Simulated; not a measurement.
# La2Ag2P2F2, r2SCAN: a self-consistent calculation at fixed positions

Program: an electronic-structure code (development build), plane waves with its own PAW datasets. The cell is a known structure type with other elements put in, at an estimated volume. It was generated, and needn't be a real material.

## Input

Lengths are in Å, energies in eV and positions fractional. Keys for the starting density, mixing and convergence are left out.

```yaml
crystal:
  lattice:
    - [4.080204, 0.0, 0.0]
    - [0.0, 4.080204, 0.0]
    - [0.0, 0.0, 9.063891]
  atoms:
    - { symbol: La, position: [0.5, 0.0, 0.16119] }
    - { symbol: La, position: [0.0, 0.5, 0.83881] }
    - { symbol: Ag, position: [0.0, 0.0, 0.5] }
    - { symbol: Ag, position: [0.5, 0.5, 0.5] }
    - { symbol: P, position: [0.0, 0.5, 0.3411] }
    - { symbol: P, position: [0.5, 0.0, 0.6589] }
    - { symbol: F, position: [0.0, 0.0, 0.0] }
    - { symbol: F, position: [0.5, 0.5, 0.0] }
kpoints:
  mp_grid: { grid: [5, 5, 2], shift: [0.5, 0.5, 0.0] }
magnetization:
  spin_polarized: false
scf:
  occupations: { method: fermi_dirac }
  lower_state_search: "off"
hamiltonian:
  pseudopotentials: { kind: paw }
  xc: r2scan
basis:
  ecutwfc: 500
```

## Result

- Free energy: -30884.6246 eV per cell, -3860.5781 eV per atom (its zero depends on the PAW datasets)
- Energy extrapolated to zero smearing: -30884.6195 eV per cell
- Valence electrons: 84
- k-points at the start of the run: 12
- Spin: not polarised

Electrons near each atom are the smooth valence density's integral over a sphere (radii in Å: La 1.40, Ag 1.40, P 1.39, F 0.96). The spheres may overlap, only waves up to 11 Å⁻¹ are summed, and the values aren't ionic charges.

| Atom | Electrons |
|---|---|
| La 1 | 8.10 |
| La 2 | 8.10 |
| Ag 3 | 18.35 |
| Ag 4 | 18.35 |
| P 5 | 4.68 |
| P 6 | 4.68 |
| F 7 | 6.77 |
| F 8 | 6.77 |

Long-wave Fourier components of the smooth valence density, as its integral over the cell times exp(-iG·r), in electrons:

| h k l | d, Å | Re | Im |
|---|---|---|---|
| 0 0 1 | 9.064 | -17.4 | 0.00 |
| 0 0 2 | 4.532 | 35.0 | 0.00 |
| 0 1 1 | 3.721 | 0.00 | -4.58 |
| 0 1 -1 | 3.721 | 0.00 | 4.58 |
| 1 0 1 | 3.721 | 0.00 | 4.58 |
| 1 0 -1 | 3.721 | 0.00 | -4.58 |
| 0 1 2 | 3.032 | 0.00 | -10.6 |
| 0 1 -2 | 3.032 | 0.00 | 10.6 |
| 1 0 2 | 3.032 | 0.00 | 10.6 |
| 1 0 -2 | 3.032 | 0.00 | -10.6 |
| 0 0 3 | 3.021 | -18.8 | 0.00 |
| 1 1 0 | 2.885 | 24.6 | 0.00 |
| 1 -1 0 | 2.885 | 24.6 | 0.00 |
| 1 1 1 | 2.749 | -15.3 | 0.00 |

This state isn't known to be the ground state.
